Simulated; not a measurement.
# Ni2Se2, a composed functional: a self-consistent calculation at fixed positions

Program: an electronic-structure code (development build), plane waves with its own PAW datasets. The cell is a known structure type with other elements put in, at an estimated volume. It was generated, and needn't be a real material.

## Input

Lengths are in Å, energies in eV and positions fractional. Keys for the starting density, mixing and convergence are left out.

```yaml
crystal:
  lattice:
    - [1.758117, 3.045146, 0.0]
    - [-1.758117, 3.045146, 0.0]
    - [0.0, 0.0, 5.881987]
  atoms:
    - { symbol: Ni, position: [0.0, 0.0, 0.0], spin: 2.0 }
    - { symbol: Ni, position: [0.0, 0.0, 0.5], spin: 2.0 }
    - { symbol: Se, position: [0.3333, 0.3334, 0.25] }
    - { symbol: Se, position: [0.6666, 0.6667, 0.75] }
kpoints:
  mp_grid: { grid: [6, 6, 3], shift: [0, 0, 0] }
magnetization:
  spin_polarized: true
scf:
  occupations: { method: gaussian, width: 0.0604 }
hamiltonian:
  pseudopotentials: { kind: paw }
  xc:
    exchange: pbe
    correlation: pbe
    exx: { coeff: 0.277, omega: 0.232 }
basis:
  ecutwfc: 420
```

## Result

- Free energy: -22619.0187 eV per cell, -5654.7547 eV per atom (its zero depends on the PAW datasets)
- Energy extrapolated to zero smearing: -22619.0187 eV per cell
- Valence electrons: 68
- k-points at the start of the run: 26
- Spin: collinear
- Total spin moment of the cell: about 0.0 μB

Electrons near each atom are the smooth valence density's integral over a sphere (radii in Å: Ni 1.38, Se 1.40). The spheres may overlap, only waves up to 11 Å⁻¹ are summed, and the values aren't ionic charges. The spin moments are the program's own, from other spheres that don't overlap.

| Atom | Electrons | Spin moment, μB |
|---|---|---|
| Ni 1 | 17.44 | -1.41 |
| Ni 2 | 17.44 | 1.41 |
| Se 3 | 15.29 | 0.00 |
| Se 4 | 15.29 | 0.00 |

Long-wave Fourier components of the smooth valence density, as its integral over the cell times exp(-iG·r), in electrons:

| h k l | d, Å | Re | Im |
|---|---|---|---|
| 0 1 0 | 3.045 | 16.2 | 0.00 |
| 1 0 0 | 3.045 | 16.2 | 0.00 |
| 1 1 0 | 3.045 | 16.2 | 0.00 |
| 0 0 2 | 2.941 | 5.26 | 0.00 |
| 0 1 1 | 2.704 | -17.6 | 0.01 |
| 0 1 -1 | 2.704 | 17.6 | -0.01 |
| 1 0 1 | 2.704 | -17.6 | -0.01 |
| 1 0 -1 | 2.704 | 17.6 | 0.01 |
| 1 1 1 | 2.704 | 17.6 | 0.00 |
| 1 1 -1 | 2.704 | -17.6 | 0.00 |
| 0 1 2 | 2.115 | 30.1 | 0.00 |
| 0 1 -2 | 2.115 | 30.1 | 0.00 |
| 1 0 2 | 2.115 | 30.1 | 0.00 |
| 1 0 -2 | 2.115 | 30.1 | 0.00 |

This state isn't known to be the ground state.
